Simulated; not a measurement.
# O7Zn2V2, r2SCAN: a self-consistent calculation at fixed positions

Program: an electronic-structure code (development build), plane waves with its own PAW datasets. The cell is strained, with displaced atoms. It was generated, and needn't be a real material.

## Input

Lengths are in Å, energies in eV and positions fractional. Keys for the starting density, mixing and convergence are left out.

```yaml
crystal:
  lattice:
    - [3.43365367, 4.17971302, -0.07559611]
    - [3.44181476, -4.18641681, 0.03591394]
    - [1.5922569, 0.06161727, -4.85322875]
  atoms:
    - { symbol: O, position: [0.4137182, 0.4140326, 0.79894155] }
    - { symbol: O, position: [0.58669552, 0.58171812, 0.21597632] }
    - { symbol: O, position: [0.35583932, 0.05150782, 0.29423238] }
    - { symbol: O, position: [0.92530397, 0.63325626, 0.71565642] }
    - { symbol: O, position: [0.62792368, 0.91145788, 0.72550603] }
    - { symbol: O, position: [0.06399651, 0.37399556, 0.28843647] }
    - { symbol: Zn, position: [0.31772004, 0.6853892, 0.51294937] }
    - { symbol: Zn, position: [0.67904566, 0.31678782, 0.50979823] }
    - { symbol: V, position: [0.2093419, 0.21498485, 0.08687681], spin: 2.0 }
    - { symbol: V, position: [0.76429003, 0.79768826, 0.9216737], spin: 2.0 }
    - { symbol: O, position: [0.99779821, 0.00323402, 0.01084412] }
kpoints:
  mp_grid: { grid: [4, 4, 4], shift: [0.5, 0.5, 0.5] }
magnetization:
  spin_polarized: true
scf:
  occupations: { method: fermi_dirac, width: 0.0326 }
hamiltonian:
  pseudopotentials: { kind: paw }
  xc: r2scan
basis:
  ecutwfc: 500
```

## Result

- Free energy: -16469.3773 eV per cell, -1497.2161 eV per atom (its zero depends on the PAW datasets)
- Energy extrapolated to zero smearing: -16469.3773 eV per cell
- Valence electrons: 92
- k-points at the start of the run: 32
- Spin: collinear, with every site's spin moment under 0.01 μB

Electrons near each atom are the smooth valence density's integral over a sphere (radii in Å: O 0.95, Zn 1.40, V 1.40). The spheres may overlap, only waves up to 11 Å⁻¹ are summed, and the values aren't ionic charges.

| Atom | Electrons |
|---|---|
| O 1 | 5.83 |
| O 2 | 5.81 |
| O 3 | 5.76 |
| O 4 | 5.74 |
| O 5 | 6.02 |
| O 6 | 5.81 |
| Zn 7 | 11.22 |
| Zn 8 | 11.14 |
| V 9 | 15.69 |
| V 10 | 15.91 |
| O 11 | 5.97 |

Long-wave Fourier components of the smooth valence density, as the integral over the cell of the density times exp(-iG·r), in electrons:

| h k l | d, Å | Re | Im |
|---|---|---|---|
| 0 1 0 | 5.168 | -4.53 | 0.97 |
| 1 0 0 | 5.117 | -6.10 | 0.22 |
| 0 0 1 | 4.843 | 1.44 | 0.55 |
| 1 -1 0 | 4.182 | 16.3 | 2.07 |
| 1 0 1 | 4.102 | -2.95 | -1.27 |
| 0 1 1 | 4.039 | -1.73 | -1.00 |
| 1 1 0 | 3.260 | -6.32 | -2.16 |
| 1 1 1 | 3.219 | -39.7 | 0.58 |
| 1 -1 1 | 3.207 | 33.2 | 1.90 |
| 0 1 -1 | 3.180 | 27.0 | 0.45 |
| 1 0 -1 | 3.128 | 25.5 | 2.82 |
| 1 -1 -1 | 3.125 | 34.8 | 3.23 |
| 0 2 0 | 2.584 | -10.6 | 2.29 |
| 1 -2 0 | 2.573 | 14.1 | 1.01 |

This state isn't known to be the ground state.
